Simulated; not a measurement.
# Mn2S4Cs4, PBE: a self-consistent calculation at fixed positions

Program: an electronic-structure code (development build), plane waves with its own PAW datasets. The cell is strained, with displaced atoms. It was generated, and needn't be a real material.

## Input

Lengths are in Å, energies in eV and positions fractional. Keys for the starting density, mixing and convergence are left out.

```yaml
crystal:
  lattice:
    - [0.024106, -0.016743, 6.428261]
    - [7.610219, -0.04389, 0.028522]
    - [3.753206, 6.91882, -3.217856]
  atoms:
    - { symbol: Mn, position: [0.244139, 0.016238, 0.999401] }
    - { symbol: Mn, position: [0.753015, 0.997408, 0.008122] }
    - { symbol: S, position: [0.915012, 0.269768, 0.788602] }
    - { symbol: S, position: [0.088432, 0.737093, 0.176333] }
    - { symbol: S, position: [0.580178, 0.068149, 0.193085] }
    - { symbol: S, position: [0.38877, 0.907857, 0.801156] }
    - { symbol: Cs, position: [0.187485, 0.18031, 0.3248] }
    - { symbol: Cs, position: [0.865585, 0.79213, 0.722675] }
    - { symbol: Cs, position: [0.33441, 0.490024, 0.681252] }
    - { symbol: Cs, position: [0.619983, 0.523694, 0.28724] }
kpoints:
  mp_grid: { grid: [3, 3, 3], shift: [0.5, 0.0, 0.5] }
magnetization:
  spin_polarized: false
scf:
  occupations: { method: fermi_dirac }
  lower_state_search: "off"
hamiltonian:
  pseudopotentials: { kind: paw }
  xc: pbe
basis:
  ecutwfc: 420
```

## Result

- Free energy: -34094.1784 eV per cell, -3409.4178 eV per atom (its zero depends on the PAW datasets)
- Energy extrapolated to zero smearing: -34093.9496 eV per cell
- Valence electrons: 90
- k-points at the start of the run: 14
- Spin: not polarised

Electrons near each atom are the smooth valence density's integral over a sphere (radii in Å: Mn 1.40, S 1.32, Cs 1.40). The spheres may overlap, only waves up to 11 Å⁻¹ are summed, and the values aren't ionic charges.

| Atom | Electrons |
|---|---|
| Mn 1 | 14.32 |
| Mn 2 | 14.13 |
| S 3 | 5.26 |
| S 4 | 5.28 |
| S 5 | 5.29 |
| S 6 | 5.22 |
| Cs 7 | 6.70 |
| Cs 8 | 6.70 |
| Cs 9 | 6.69 |
| Cs 10 | 6.70 |

Long-wave Fourier components of the smooth valence density, as its integral over the cell times exp(-iG·r), in electrons:

| h k l | d, Å | Re | Im |
|---|---|---|---|
| 0 0 1 | 6.932 | 25.9 | 0.09 |
| 0 1 0 | 6.703 | 26.6 | 0.59 |
| 0 1 1 | 6.639 | 27.2 | 0.08 |
| 1 0 -1 | 5.843 | 1.03 | -2.02 |
| 1 0 0 | 5.820 | -0.12 | -3.18 |
| 1 1 0 | 4.929 | -1.82 | 0.33 |
| 1 -1 -1 | 4.893 | 1.88 | 0.71 |
| 1 1 -1 | 4.039 | 0.08 | 0.23 |
| 1 -1 0 | 4.004 | 4.87 | -1.21 |
| 1 1 1 | 3.995 | -0.93 | 0.97 |
| 1 -1 -2 | 3.991 | -1.58 | -1.69 |
| 0 1 -1 | 3.970 | 31.0 | 2.27 |
| 0 1 2 | 3.930 | 30.4 | -1.51 |
| 0 2 1 | 3.805 | 6.73 | -3.72 |

This state isn't known to be the ground state.
